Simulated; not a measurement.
# O6F2Be4B2, r2SCAN: a self-consistent calculation at fixed positions

Program: an electronic-structure code (development build), plane waves with its own PAW datasets. The cell matches entry 1511453 of the Crystallography Open Database, at 1.022 times its volume per atom.

## Input

Lengths are in Å, energies in eV and positions fractional. Keys for the starting density, mixing and convergence are left out.

```yaml
crystal:
  lattice:
    - [3.871185, 2.235487, 0.0]
    - [3.871185, -2.235487, 0.0]
    - [2.573354, 0.0, -8.375236]
  atoms:
    - { symbol: O, position: [0.0608, 0.9392, 0.25] }
    - { symbol: O, position: [0.9392, 0.0608, 0.75] }
    - { symbol: F, position: [0.5, 0.0, 0.0] }
    - { symbol: F, position: [0.0, 0.5, 0.5] }
    - { symbol: Be, position: [0.4378, 0.9356, 0.1814] }
    - { symbol: Be, position: [0.0644, 0.5622, 0.3186] }
    - { symbol: Be, position: [0.5622, 0.0644, 0.8186] }
    - { symbol: Be, position: [0.9356, 0.4378, 0.6814] }
    - { symbol: B, position: [0.7503, 0.2497, 0.25] }
    - { symbol: B, position: [0.2497, 0.7503, 0.75] }
    - { symbol: O, position: [0.5602, 0.7486, 0.7522] }
    - { symbol: O, position: [0.2514, 0.4398, 0.7478] }
    - { symbol: O, position: [0.4398, 0.2514, 0.2478] }
    - { symbol: O, position: [0.7486, 0.5602, 0.2522] }
kpoints:
  mp_grid: { grid: [5, 5, 2], shift: [0.5, 0.5, 0.0] }
magnetization:
  spin_polarized: false
scf:
  occupations: { method: fermi_dirac, width: 0.1261 }
  lower_state_search: "off"
hamiltonian:
  pseudopotentials: { kind: paw }
  xc: r2scan
basis:
  ecutwfc: 500
```

## Result

- Free energy: -5737.9592 eV per cell, -409.8542 eV per atom (its zero depends on the PAW datasets)
- Energy extrapolated to zero smearing: -5737.9592 eV per cell
- Valence electrons: 64
- k-points at the start of the run: 18
- Spin: not polarised

Electrons near each atom are the smooth valence density's integral over a sphere (radii in Å: O 0.95, F 0.96, Be 1.31, B 1.15). The spheres may overlap, only waves up to 11 Å⁻¹ are summed, and the values aren't ionic charges.

| Atom | Electrons |
|---|---|
| O 1 | 6.02 |
| O 2 | 6.02 |
| F 3 | 6.88 |
| F 4 | 6.88 |
| Be 5 | 4.81 |
| Be 6 | 4.81 |
| Be 7 | 4.81 |
| Be 8 | 4.81 |
| B 9 | 5.14 |
| B 10 | 5.14 |
| O 11 | 6.00 |
| O 12 | 6.00 |
| O 13 | 6.00 |
| O 14 | 6.00 |

Long-wave Fourier components of the smooth valence density, as the integral over the cell of the density times exp(-iG·r), in electrons:

| h k l | d, Å | Re | Im |
|---|---|---|---|
| 0 0 2 | 4.188 | -25.0 | 0.00 |
| 0 1 0 | 3.827 | -0.12 | 0.00 |
| 1 0 0 | 3.827 | -0.12 | 0.00 |
| 1 1 0 | 3.700 | -8.32 | 0.00 |
| 0 1 1 | 3.700 | 8.76 | 0.00 |
| 1 0 1 | 3.700 | -8.76 | 0.00 |
| 0 1 -1 | 3.297 | 16.7 | 0.00 |
| 1 0 -1 | 3.297 | -16.7 | 0.00 |
| 1 1 2 | 3.294 | -16.4 | 0.00 |
| 0 1 2 | 3.066 | -0.25 | 0.00 |
| 1 0 2 | 3.066 | -0.25 | 0.00 |
| 0 1 -2 | 2.633 | 0.38 | 0.00 |
| 1 0 -2 | 2.633 | 0.38 | 0.00 |
| 1 1 -2 | 2.440 | -12.9 | 0.00 |

This state isn't known to be the ground state.
